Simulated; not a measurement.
# S6Ti2Hg2, r2SCAN +U: a self-consistent calculation at fixed positions

Program: an electronic-structure code (development build), plane waves with its own PAW datasets. The cell is a known structure type with other elements put in, then strained and with its atoms displaced. It was generated, and needn't be a real material.

## Input

Lengths are in Å, energies in eV and positions fractional. Keys for the starting density, mixing and convergence are left out.

```yaml
crystal:
  lattice:
    - [3.193657, 5.48355, 0.111251]
    - [-3.065961, 5.409825, 0.156562]
    - [-3.146731, 1.909069, 5.382191]
  atoms:
    - { symbol: S, position: [0.667373, 0.120358, 0.74421] }
    - { symbol: S, position: [0.245536, 0.896371, 0.762812] }
    - { symbol: S, position: [0.836032, 0.526638, 0.734649] }
    - { symbol: S, position: [0.764438, 0.082757, 0.258777] }
    - { symbol: S, position: [0.370621, 0.887967, 0.247707] }
    - { symbol: S, position: [0.193505, 0.494029, 0.313535] }
    - { symbol: Ti, position: [0.994712, 0.992149, 0.973096] }
    - { symbol: Ti, position: [0.49631, 0.014859, 0.505157] }
    - { symbol: Hg, position: [0.25612, 0.504148, 0.760856] }
    - { symbol: Hg, position: [0.798854, 0.450253, 0.251842] }
kpoints:
  mp_grid: { grid: [4, 4, 4], shift: [0.5, 0.5, 0.5] }
magnetization:
  spin_polarized: true
scf:
  occupations: { method: fermi_dirac, width: 0.0625 }
hamiltonian:
  pseudopotentials: { kind: paw }
  xc: r2scan
  hubbard:
    projectors: all-electron-ortho-atomic
    sites:
      - { species: Ti, l: d, u_eff: 4.11 }
      - { species: S, l: p, u_eff: 0.0 }
    v: [{ species: [Ti, S], l: [d, p], v: 0.49, r_cut: 2.529 }]
basis:
  ecutwfc: 500
```

## Result

- Free energy: -38098.8839 eV per cell, -3809.8884 eV per atom (its zero depends on the PAW datasets)
- Energy extrapolated to zero smearing: -38098.8836 eV per cell
- Valence electrons: 100
- k-points at the start of the run: 32
- Spin: collinear, with every site's spin moment under 0.01 μB

Electrons near each atom are the smooth valence density's integral over a sphere (radii in Å: S 1.32, Ti 1.40, Hg 1.40). The spheres may overlap, only waves up to 11 Å⁻¹ are summed, and the values aren't ionic charges.

| Atom | Electrons |
|---|---|
| S 1 | 5.62 |
| S 2 | 5.65 |
| S 3 | 5.50 |
| S 4 | 5.52 |
| S 5 | 5.33 |
| S 6 | 5.60 |
| Ti 7 | 11.51 |
| Ti 8 | 11.34 |
| Hg 9 | 18.56 |
| Hg 10 | 18.54 |

Long-wave Fourier components of the smooth valence density, as its integral over the cell times exp(-iG·r), in electrons:

| h k l | d, Å | Re | Im |
|---|---|---|---|
| 0 0 1 | 5.310 | -1.38 | 2.18 |
| 1 0 0 | 5.202 | 3.48 | -0.36 |
| 0 1 1 | 5.147 | -4.32 | 2.29 |
| 1 1 0 | 5.073 | 2.75 | 2.21 |
| 1 1 1 | 4.599 | -7.61 | 1.91 |
| 1 0 -1 | 4.492 | -8.06 | 2.41 |
| 0 1 0 | 4.377 | -7.83 | -4.01 |
| 0 1 2 | 3.257 | 35.9 | 1.70 |
| 1 0 1 | 3.240 | 36.1 | -2.72 |
| 2 1 0 | 3.171 | 34.2 | -4.17 |
| 1 1 -1 | 3.140 | 37.8 | -2.07 |
| 1 -1 -1 | 3.129 | 29.6 | -7.54 |
| 1 2 1 | 3.106 | 32.5 | 5.14 |
| 1 1 2 | 2.810 | -5.56 | 4.14 |

This state isn't known to be the ground state.
